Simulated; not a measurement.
# Sn2Lu2PdAu, r2SCAN: a self-consistent calculation at fixed positions

Program: an electronic-structure code (development build), plane waves with its own PAW datasets. The cell is a crystal's, with a point defect. It was generated, and needn't be a real material.

## Input

Lengths are in Å, energies in eV and positions fractional. Keys for the starting density, mixing and convergence are left out.

```yaml
crystal:
  lattice:
    - [-3.310842, 6.617582, 3.343339]
    - [3.209229, 0.024872, 3.191982]
    - [3.230138, 3.266458, 0.003962]
  atoms:
    - { symbol: Sn, position: [0.9993, 0.009005, 0.99766] }
    - { symbol: Sn, position: [0.501, 0.516222, 0.971544] }
    - { symbol: Lu, position: [0.248912, 0.760995, 0.516792] }
    - { symbol: Lu, position: [0.750244, 0.261965, 0.483332] }
    - { symbol: Pd, position: [0.121186, 0.380114, 0.239136] }
    - { symbol: Au, position: [0.630477, 0.869814, 0.256878] }
kpoints:
  mp_grid: { grid: [3, 5, 5], shift: [0.0, 0.5, 0.5] }
magnetization:
  spin_polarized: false
scf:
  occupations: { method: fermi_dirac }
  lower_state_search: "off"
hamiltonian:
  pseudopotentials: { kind: paw }
  xc: r2scan
basis:
  ecutwfc: 500
```

## Result

- Free energy: -61719.1495 eV per cell, -10286.5249 eV per atom (its zero depends on the PAW datasets)
- Energy extrapolated to zero smearing: -61719.1102 eV per cell
- Valence electrons: 115
- k-points at the start of the run: 38
- Spin: not polarised

Electrons near each atom are the smooth valence density's integral over a sphere (radii in Å: Sn 1.40, Lu 1.40, Pd 1.40, Au 1.40). The spheres may overlap, only waves up to 11 Å⁻¹ are summed, and the values aren't ionic charges.

| Atom | Electrons |
|---|---|
| Sn 1 | 12.39 |
| Sn 2 | 12.40 |
| Lu 3 | 22.87 |
| Lu 4 | 22.94 |
| Pd 5 | 17.53 |
| Au 6 | 18.18 |

Long-wave Fourier components of the smooth valence density, as its integral over the cell times exp(-iG·r), in electrons:

| h k l | d, Å | Re | Im |
|---|---|---|---|
| 1 0 0 | 7.648 | 0.39 | 1.39 |
| 1 0 1 | 3.919 | 6.00 | -2.99 |
| 0 1 1 | 3.891 | -4.21 | -1.56 |
| 0 1 0 | 3.854 | -0.53 | 1.29 |
| 2 0 0 | 3.824 | -19.4 | -27.9 |
| 1 1 1 | 3.745 | -19.0 | 30.3 |
| 0 0 1 | 3.740 | -18.6 | -25.4 |
| 1 -1 0 | 3.707 | -18.8 | 25.8 |
| 2 0 1 | 3.281 | 28.4 | 1.82 |
| 1 -1 -1 | 3.244 | 28.0 | 2.82 |
| 1 1 0 | 3.227 | 28.1 | -3.74 |
| 2 1 1 | 3.005 | 1.84 | 0.30 |
| 1 0 -1 | 2.987 | -3.21 | 0.86 |
| 2 -1 0 | 2.982 | -1.67 | 1.26 |

This state isn't known to be the ground state.
